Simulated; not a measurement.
# H3, PBEsol: a self-consistent calculation at fixed positions

Program: an electronic-structure code (development build), plane waves with its own PAW datasets. The cell is a known structure type with other elements put in, at an estimated volume, with no exact symmetry. It was generated, and needn't be a real material.

## Input

Lengths are in Å, energies in eV and positions fractional. Keys for the starting density, mixing and convergence are left out.

```yaml
crystal:
  lattice:
    - [2.58451248, -0.04491558, 0.02184298]
    - [-1.33115377, 2.38429909, 0.02210317]
    - [0.02905298, 0.05071914, 3.59822832]
  atoms:
    - { symbol: H, position: [0.232032, 0.009935, 0.309841] }
    - { symbol: H, position: [0.977203, 0.217359, 0.67923] }
    - { symbol: H, position: [0.714061, 0.733784, 0.008089] }
kpoints:
  mp_grid: { grid: [8, 7, 5], shift: [0.0, 0.5, 0.5] }
magnetization:
  spin_polarized: false
scf:
  occupations: { method: fermi_dirac, width: 0.1485 }
  lower_state_search: "off"
hamiltonian:
  pseudopotentials: { kind: paw }
  xc: pbesol
basis:
  ecutwfc: 420
```

## Result

- Free energy: -42.9650 eV per cell, -14.3217 eV per atom (its zero depends on the PAW datasets)
- Energy extrapolated to zero smearing: -42.9446 eV per cell
- Valence electrons: 3
- k-points at the start of the run: 141
- Spin: not polarised

Electrons near each atom are the smooth valence density's integral over a sphere (radii in Å: H 0.66). The spheres may overlap, only waves up to 11 Å⁻¹ are summed, and the values aren't ionic charges.

| Atom | Electrons |
|---|---|
| H 1 | 0.43 |
| H 2 | 0.43 |
| H 3 | 0.43 |

Long-wave Fourier components of the smooth valence density, as its integral over the cell times exp(-iG·r), in electrons:

| h k l | d, Å | Re | Im |
|---|---|---|---|
| 0 0 1 | 3.597 | 0.13 | -0.05 |
| 0 1 0 | 2.360 | 0.53 | -0.01 |
| 1 -1 0 | 2.299 | 0.55 | 0.06 |
| 1 0 0 | 2.234 | 0.40 | 0.07 |
| 0 1 1 | 2.000 | 0.12 | 0.25 |
| 0 1 -1 | 1.948 | -0.38 | 0.60 |
| 1 -1 1 | 1.939 | -0.28 | -0.03 |
| 1 -1 -1 | 1.936 | 0.74 | 0.06 |
| 1 0 1 | 1.922 | -0.45 | 0.56 |
| 1 0 -1 | 1.874 | 0.10 | 0.16 |
| 0 0 2 | 1.798 | -0.08 | -0.05 |
| 0 1 2 | 1.450 | -0.22 | 0.31 |
| 1 0 2 | 1.421 | -0.01 | 0.12 |
| 1 -1 2 | 1.418 | 0.30 | 0.02 |

This state isn't known to be the ground state.
